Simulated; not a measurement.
# La3Br3Ga, a composed functional: a self-consistent calculation at fixed positions

Program: an electronic-structure code (development build), plane waves with its own PAW datasets. The cell is strained, with displaced atoms. It was generated, and needn't be a real material.

## Input

Lengths are in Å, energies in eV and positions fractional. Keys for the starting density, mixing and convergence are left out.

```yaml
crystal:
  lattice:
    - [5.935249, 0.051012, -0.027234]
    - [0.051012, 5.979904, 0.001651]
    - [-0.027234, 0.001651, 6.005023]
  atoms:
    - { symbol: La, position: [0.448636, 0.484351, 0.999668] }
    - { symbol: La, position: [0.028073, 0.455697, 0.53629] }
    - { symbol: La, position: [0.499022, 0.981563, 0.461568] }
    - { symbol: Br, position: [0.530283, 0.961545, 0.049464] }
    - { symbol: Br, position: [0.960103, 0.508273, 0.964125] }
    - { symbol: Br, position: [0.980894, 0.044498, 0.481254] }
    - { symbol: Ga, position: [0.466657, 0.525283, 0.458546] }
kpoints:
  mp_grid: { grid: [3, 3, 3], shift: [0.0, 0.0, 0.0] }
magnetization:
  spin_polarized: false
scf:
  occupations: { method: tetrahedron }
  lower_state_search: "off"
hamiltonian:
  pseudopotentials: { kind: paw }
  xc: { exchange: pbe, correlation: pbe }
basis:
  ecutwfc: 420
```

## Result

- Free energy: -30888.9949 eV per cell, -4412.7136 eV per atom (its zero depends on the PAW datasets)
- Valence electrons: 67
- k-points at the start of the run: 14
- Spin: not polarised

Electrons near each atom are the smooth valence density's integral over a sphere (radii in Å: La 1.40, Br 1.40, Ga 1.40). The spheres may overlap, only waves up to 11 Å⁻¹ are summed, and the values aren't ionic charges.

| Atom | Electrons |
|---|---|
| La 1 | 8.30 |
| La 2 | 8.49 |
| La 3 | 8.43 |
| Br 4 | 6.32 |
| Br 5 | 6.26 |
| Br 6 | 6.31 |
| Ga 7 | 12.31 |

Long-wave Fourier components of the smooth valence density, as its integral over the cell times exp(-iG·r), in electrons:

| h k l | d, Å | Re | Im |
|---|---|---|---|
| 0 0 1 | 6.005 | -14.1 | -4.29 |
| 0 1 0 | 5.979 | -14.5 | -0.17 |
| 1 0 0 | 5.934 | -14.1 | -3.49 |
| 1 1 0 | 4.249 | -0.47 | -0.10 |
| 1 0 -1 | 4.240 | 0.22 | -4.82 |
| 0 1 1 | 4.238 | 0.55 | -1.80 |
| 0 1 -1 | 4.236 | -1.71 | 4.35 |
| 1 0 1 | 4.202 | -0.21 | 10.1 |
| 1 -1 0 | 4.176 | 0.15 | 11.0 |
| 1 1 -1 | 3.478 | -5.78 | 4.94 |
| 1 1 1 | 3.458 | -5.53 | -0.17 |
| 1 -1 -1 | 3.440 | -5.96 | -3.66 |
| 1 -1 1 | 3.418 | -3.14 | -8.30 |
| 0 0 2 | 3.002 | 26.6 | 4.92 |

This state isn't known to be the ground state.
